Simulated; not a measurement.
# YbSr7O8, r2SCAN +U: a self-consistent calculation at fixed positions

Program: an electronic-structure code (development build), plane waves with its own PAW datasets. The cell is a crystal's, with a point defect. It was generated, and needn't be a real material.

## Input

Lengths are in Å, energies in eV and positions fractional. Keys for the starting density, mixing and convergence are left out.

```yaml
crystal:
  lattice:
    - [0.0, 5.22740561, 5.22740561]
    - [5.22740561, 0.0, 5.22740561]
    - [5.22740561, 5.22740561, 0.0]
  atoms:
    - { symbol: Yb, position: [0.0, 0.0, 0.0], spin: 1.0 }
    - { symbol: Sr, position: [0.0, 0.0, 0.5] }
    - { symbol: Sr, position: [0.0, 0.5, 0.0] }
    - { symbol: Sr, position: [0.0, 0.5, 0.5] }
    - { symbol: Sr, position: [0.5, 0.0, 0.0] }
    - { symbol: Sr, position: [0.5, 0.0, 0.5] }
    - { symbol: Sr, position: [0.5, 0.5, 0.0] }
    - { symbol: Sr, position: [0.5, 0.5, 0.5] }
    - { symbol: O, position: [0.25, 0.25, 0.25] }
    - { symbol: O, position: [0.247817603, 0.247817603, 0.752182397] }
    - { symbol: O, position: [0.247817603, 0.752182397, 0.247817603] }
    - { symbol: O, position: [0.247817603, 0.752182397, 0.752182397] }
    - { symbol: O, position: [0.752182397, 0.247817603, 0.247817603] }
    - { symbol: O, position: [0.752182397, 0.247817603, 0.752182397] }
    - { symbol: O, position: [0.752182397, 0.752182397, 0.247817603] }
    - { symbol: O, position: [0.75, 0.75, 0.75] }
kpoints:
  mp_grid: { grid: [3, 3, 3], shift: [0.0, 0.0, 0.0] }
magnetization:
  spin_polarized: true
scf:
  occupations: { method: fermi_dirac }
hamiltonian:
  pseudopotentials: { kind: paw }
  xc: r2scan
  hubbard:
    projectors: all-electron-ortho-atomic
    sites: [{ species: Yb, l: f, u_eff: 5.72 }]
basis:
  ecutwfc: 500
total_charge: 1
```

## Result

- Free energy: -43275.8134 eV per cell, -2704.7383 eV per atom (its zero depends on the PAW datasets)
- Energy extrapolated to zero smearing: -43275.8091 eV per cell
- Valence electrons: 141
- k-points at the start of the run: 14 (the crystal's symmetry wasn't imposed)
- Spin: collinear
- Total spin moment of the cell: about 1.0 μB

Electrons near each atom are the smooth valence density's integral over a sphere (radii in Å: Yb 1.40, Sr 1.40, O 0.95). The spheres may overlap, only waves up to 11 Å⁻¹ are summed, and the values aren't ionic charges. The spin moments are the program's own, from other spheres that don't overlap.

| Atom | Electrons | Spin moment, μB |
|---|---|---|
| Yb 1 | 21.56 | 0.98 |
| Sr 2 | 8.08 | 0.00 |
| Sr 3 | 8.08 | 0.00 |
| Sr 4 | 8.08 | 0.00 |
| Sr 5 | 8.08 | 0.00 |
| Sr 6 | 8.08 | 0.00 |
| Sr 7 | 8.08 | 0.00 |
| Sr 8 | 8.04 | 0.00 |
| O 9 | 5.63 | 0.00 |
| O 10 | 5.61 | 0.00 |
| O 11 | 5.61 | 0.00 |
| O 12 | 5.61 | 0.00 |
| O 13 | 5.61 | 0.00 |
| O 14 | 5.61 | 0.00 |
| O 15 | 5.61 | 0.00 |
| O 16 | 5.63 | 0.00 |

Eigenvalues of the Hubbard occupation matrices (spin up; spin down):

- Yb 1 4f: 1.00 1.00 1.00 1.00 1.00 1.00 1.00; 0.03 1.00 1.00 1.00 1.00 1.00 1.00

Long-wave Fourier components of the smooth valence density, as its integral over the cell times exp(-iG·r), in electrons:

| h k l | d, Å | Re | Im |
|---|---|---|---|
| 0 0 1 | 6.036 | 13.7 | 0.00 |
| 0 1 0 | 6.036 | 13.7 | 0.00 |
| 1 0 0 | 6.036 | 13.7 | 0.00 |
| 1 1 1 | 6.036 | 13.7 | 0.00 |
| 0 1 1 | 5.227 | 12.8 | 0.00 |
| 1 0 1 | 5.227 | 12.8 | 0.00 |
| 1 1 0 | 5.227 | 12.8 | 0.00 |
| 1 2 1 | 3.696 | 12.2 | 0.00 |
| 2 1 1 | 3.696 | 12.2 | 0.00 |
| 0 1 -1 | 3.696 | 12.2 | 0.00 |
| 1 0 -1 | 3.696 | 12.2 | 0.00 |
| 1 1 2 | 3.696 | 12.2 | 0.00 |
| 1 -1 0 | 3.696 | 12.2 | 0.00 |
| 1 1 -1 | 3.152 | 11.6 | 0.00 |

This state isn't known to be the ground state.
